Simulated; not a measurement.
# Cu2S8K4Nb2, PBE +U: a self-consistent calculation at fixed positions

Program: an electronic-structure code (development build), plane waves with its own PAW datasets. The cell matches entry 8103944 of the Crystallography Open Database, at 0.991 times its volume per atom.

## Input

Lengths are in Å, energies in eV and positions fractional. Keys for the starting density, mixing and convergence are left out.

```yaml
crystal:
  lattice:
    - [0.0, 6.54557358, 11.52702822]
    - [2.7838127, 0.0, 11.52702822]
    - [2.7838127, 6.54557358, 0.0]
  atoms:
    - { symbol: Cu, position: [0.625, 0.625, 0.625] }
    - { symbol: Cu, position: [0.375, 0.375, 0.375] }
    - { symbol: S, position: [0.31896, 0.0431, 0.7291] }
    - { symbol: S, position: [0.0431, 0.31896, 0.40884] }
    - { symbol: S, position: [0.40884, 0.7291, 0.0431] }
    - { symbol: S, position: [0.7291, 0.40884, 0.31896] }
    - { symbol: S, position: [0.68104, 0.9569, 0.2709] }
    - { symbol: S, position: [0.9569, 0.68104, 0.59116] }
    - { symbol: S, position: [0.59116, 0.2709, 0.9569] }
    - { symbol: S, position: [0.2709, 0.59116, 0.68104] }
    - { symbol: K, position: [0.30346, 0.30346, 0.94654] }
    - { symbol: K, position: [0.94654, 0.94654, 0.30346] }
    - { symbol: K, position: [0.69654, 0.69654, 0.05346] }
    - { symbol: K, position: [0.05346, 0.05346, 0.69654] }
    - { symbol: Nb, position: [0.125, 0.125, 0.125] }
    - { symbol: Nb, position: [0.875, 0.875, 0.875] }
kpoints:
  mp_grid: { grid: [4, 4, 4], shift: [0.0, 0.5, 0.5] }
magnetization:
  spin_polarized: true
scf:
  occupations: { method: fermi_dirac }
hamiltonian:
  pseudopotentials: { kind: paw }
  xc: pbe
  hubbard: { projectors: atomic, sites: [{ species: Cu, l: d, u_eff: 2.37 }] }
basis:
  ecutwfc: 420
```

## Result

- Free energy: -35739.3065 eV per cell, -2233.7067 eV per atom (its zero depends on the PAW datasets)
- Energy extrapolated to zero smearing: -35739.3064 eV per cell
- Valence electrons: 148
- k-points at the start of the run: 15
- Spin: collinear, with every site's spin moment under 0.01 μB

Electrons near each atom are the smooth valence density's integral over a sphere (radii in Å: Cu 1.40, S 1.32, K 1.40, Nb 1.40). The spheres may overlap, only waves up to 11 Å⁻¹ are summed, and the values aren't ionic charges.

| Atom | Electrons |
|---|---|
| Cu 1 | 18.76 |
| Cu 2 | 18.76 |
| S 3 | 5.42 |
| S 4 | 5.42 |
| S 5 | 5.42 |
| S 6 | 5.42 |
| S 7 | 5.42 |
| S 8 | 5.42 |
| S 9 | 5.42 |
| S 10 | 5.42 |
| K 11 | 7.81 |
| K 12 | 7.81 |
| K 13 | 7.81 |
| K 14 | 7.81 |
| Nb 15 | 11.75 |
| Nb 16 | 11.75 |

Long-wave Fourier components of the smooth valence density, as its integral over the cell times exp(-iG·r), in electrons:

| h k l | d, Å | Re | Im |
|---|---|---|---|
| 2 2 0 | 5.763 | -55.9 | 0.00 |
| 0 1 -1 | 5.692 | 46.5 | 0.00 |
| 2 1 1 | 5.692 | -46.5 | 0.00 |
| 0 0 1 | 5.002 | -5.47 | 0.00 |
| 1 0 0 | 5.002 | -5.47 | 0.00 |
| 0 1 0 | 5.002 | -5.47 | 0.00 |
| 1 1 1 | 5.002 | 5.47 | 0.00 |
| 1 1 -1 | 4.263 | -15.6 | 0.00 |
| 2 1 0 | 4.263 | 15.6 | 0.00 |
| 1 2 0 | 4.263 | 15.6 | 0.00 |
| 2 2 1 | 4.263 | 15.6 | 0.00 |
| 3 2 0 | 3.427 | 9.33 | 0.00 |
| 2 2 -1 | 3.427 | 9.33 | 0.00 |
| 2 3 0 | 3.427 | 9.33 | 0.00 |

This state isn't known to be the ground state.
